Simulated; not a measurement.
# Te4ZrC2, a composed functional: a self-consistent calculation at fixed positions

Program: an electronic-structure code (development build), plane waves with its own PAW datasets. The cell is a known structure type with other elements put in, at an estimated volume, with no exact symmetry. It was generated, and needn't be a real material.

## Input

Lengths are in Å, energies in eV and positions fractional. Keys for the starting density, mixing and convergence are left out.

```yaml
crystal:
  lattice:
    - [0.09192682, 5.98689937, -0.07633104]
    - [5.97400036, 0.09192682, -0.09278649]
    - [3.12720014, 3.1169375, -6.1223309]
  atoms:
    - { symbol: Te, position: [0.403268, 0.381454, 0.735058] }
    - { symbol: Te, position: [0.605418, 0.113271, 0.25935] }
    - { symbol: Te, position: [0.882702, 0.878004, 0.773387] }
    - { symbol: Te, position: [0.138871, 0.642174, 0.230128] }
    - { symbol: Zr, position: [0.973963, 0.979172, 0.031764] }
    - { symbol: C, position: [0.771, 0.254909, 0.485201] }
    - { symbol: C, position: [0.512881, 0.535241, 0.982849] }
kpoints:
  mp_grid: { grid: [4, 4, 3], shift: [0.0, 0.5, 0.0] }
magnetization:
  spin_polarized: false
scf:
  occupations: { method: fermi_dirac }
  lower_state_search: "off"
hamiltonian:
  pseudopotentials: { kind: paw }
  xc:
    exchange: { pbe: { weight: 1.0, kappa: 0.893, mu: 0.1686 } }
    correlation: pbesol
basis:
  ecutwfc: 420
```

## Result

- Free energy: -32428.5314 eV per cell, -4632.6473 eV per atom (its zero depends on the PAW datasets)
- Energy extrapolated to zero smearing: -32428.5077 eV per cell
- Valence electrons: 84
- k-points at the start of the run: 24
- Spin: not polarised

Electrons near each atom are the smooth valence density's integral over a sphere (radii in Å: Te 1.40, Zr 1.40, C 1.06). The spheres may overlap, only waves up to 11 Å⁻¹ are summed, and the values aren't ionic charges.

| Atom | Electrons |
|---|---|
| Te 1 | 13.98 |
| Te 2 | 14.12 |
| Te 3 | 14.12 |
| Te 4 | 14.21 |
| Zr 5 | 10.52 |
| C 6 | 3.09 |
| C 7 | 3.13 |

Long-wave Fourier components of the smooth valence density, as its integral over the cell times exp(-iG·r), in electrons:

| h k l | d, Å | Re | Im |
|---|---|---|---|
| 0 0 1 | 6.034 | 11.2 | -1.97 |
| 0 1 1 | 5.417 | 7.95 | 4.94 |
| 1 0 1 | 5.415 | 6.82 | -2.56 |
| 1 0 0 | 5.308 | 3.30 | 4.35 |
| 0 1 0 | 5.287 | 7.41 | 0.53 |
| 1 1 1 | 4.291 | 8.34 | 5.27 |
| 1 -1 0 | 4.164 | 7.81 | -1.85 |
| 1 1 2 | 3.565 | 9.56 | -43.0 |
| 1 -1 -1 | 3.433 | 10.5 | -40.2 |
| 1 1 0 | 3.433 | 14.4 | 42.0 |
| 1 -1 1 | 3.421 | 12.5 | 40.7 |
| 0 1 2 | 3.384 | 2.75 | 0.88 |
| 1 0 2 | 3.377 | 0.85 | 2.17 |
| 1 0 -1 | 3.301 | 8.89 | 0.13 |

This state isn't known to be the ground state.
